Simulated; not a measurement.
# Ru3Zr3Si3, a composed functional: a self-consistent calculation at fixed positions

Program: an electronic-structure code (development build), plane waves with its own PAW datasets. The cell matches entry 1527597 of the Crystallography Open Database, at 1.012 times its volume per atom.

## Input

Lengths are in Å, energies in eV and positions fractional. Keys for the starting density, mixing and convergence are left out.

```yaml
crystal:
  lattice:
    - [3.354929, 5.810907, 0.0]
    - [-3.354929, 5.810907, 0.0]
    - [0.0, 0.0, 3.686015]
  atoms:
    - { symbol: Ru, position: [0.248, 0.752, 0.0] }
    - { symbol: Ru, position: [0.752, 0.0, 0.0] }
    - { symbol: Ru, position: [0.0, 0.248, 0.0] }
    - { symbol: Zr, position: [0.58, 0.42, 0.5] }
    - { symbol: Zr, position: [0.42, 0.0, 0.5] }
    - { symbol: Zr, position: [0.0, 0.58, 0.5] }
    - { symbol: Si, position: [0.0, 0.0, 0.5] }
    - { symbol: Si, position: [0.3333, 0.3334, 0.0] }
    - { symbol: Si, position: [0.6667, 0.6666, 0.0] }
kpoints:
  mp_grid: { grid: [2, 2, 4], shift: [0, 0, 0] }
magnetization:
  spin_polarized: false
scf:
  occupations: { method: gaussian, width: 0.0545 }
hamiltonian:
  pseudopotentials: { kind: paw }
  xc: { exchange: pbesol, correlation: pbesol, exx: { coeff: 0.257 } }
basis:
  ecutwfc: 420
```

## Result

The hybrid ran on the mesh above. Its free energy and density were then corrected to a 3×3×5 mesh, by adding the change that a PBEsol run showed between the two meshes.

- Free energy: -31836.6594 eV per cell, -3537.4066 eV per atom (its zero depends on the PAW datasets)
- Valence electrons: 96
- k-points at the start of the run: 9
- Spin: not polarised

Electrons near each atom are the smooth valence density's integral over a sphere (radii in Å: Ru 1.40, Zr 1.40, Si 1.40). The spheres may overlap, only waves up to 11 Å⁻¹ are summed, and the values aren't ionic charges.

| Atom | Electrons |
|---|---|
| Ru 1 | 15.36 |
| Ru 2 | 15.36 |
| Ru 3 | 15.36 |
| Zr 4 | 10.05 |
| Zr 5 | 10.04 |
| Zr 6 | 10.05 |
| Si 7 | 3.94 |
| Si 8 | 3.83 |
| Si 9 | 3.83 |

Long-wave Fourier components of the smooth valence density, as its integral over the cell times exp(-iG·r), in electrons:

| h k l | d, Å | Re | Im |
|---|---|---|---|
| 0 1 0 | 5.811 | 6.92 | 0.00 |
| 1 0 0 | 5.811 | 6.93 | 0.00 |
| 1 1 0 | 5.811 | 6.93 | 0.00 |
| 0 0 1 | 3.686 | 14.0 | 0.00 |
| 1 2 0 | 3.355 | -14.1 | 9.08 |
| 1 -1 0 | 3.355 | -14.1 | 9.08 |
| 2 1 0 | 3.355 | -14.1 | -9.08 |
| 0 1 1 | 3.113 | 12.4 | 0.00 |
| 0 1 -1 | 3.113 | 12.4 | 0.00 |
| 1 0 1 | 3.113 | 12.5 | 0.00 |
| 1 0 -1 | 3.113 | 12.5 | 0.00 |
| 1 1 1 | 3.113 | 12.5 | 0.00 |
| 1 1 -1 | 3.113 | 12.5 | 0.00 |
| 0 2 0 | 2.905 | 2.20 | 0.00 |

This state isn't known to be the ground state.
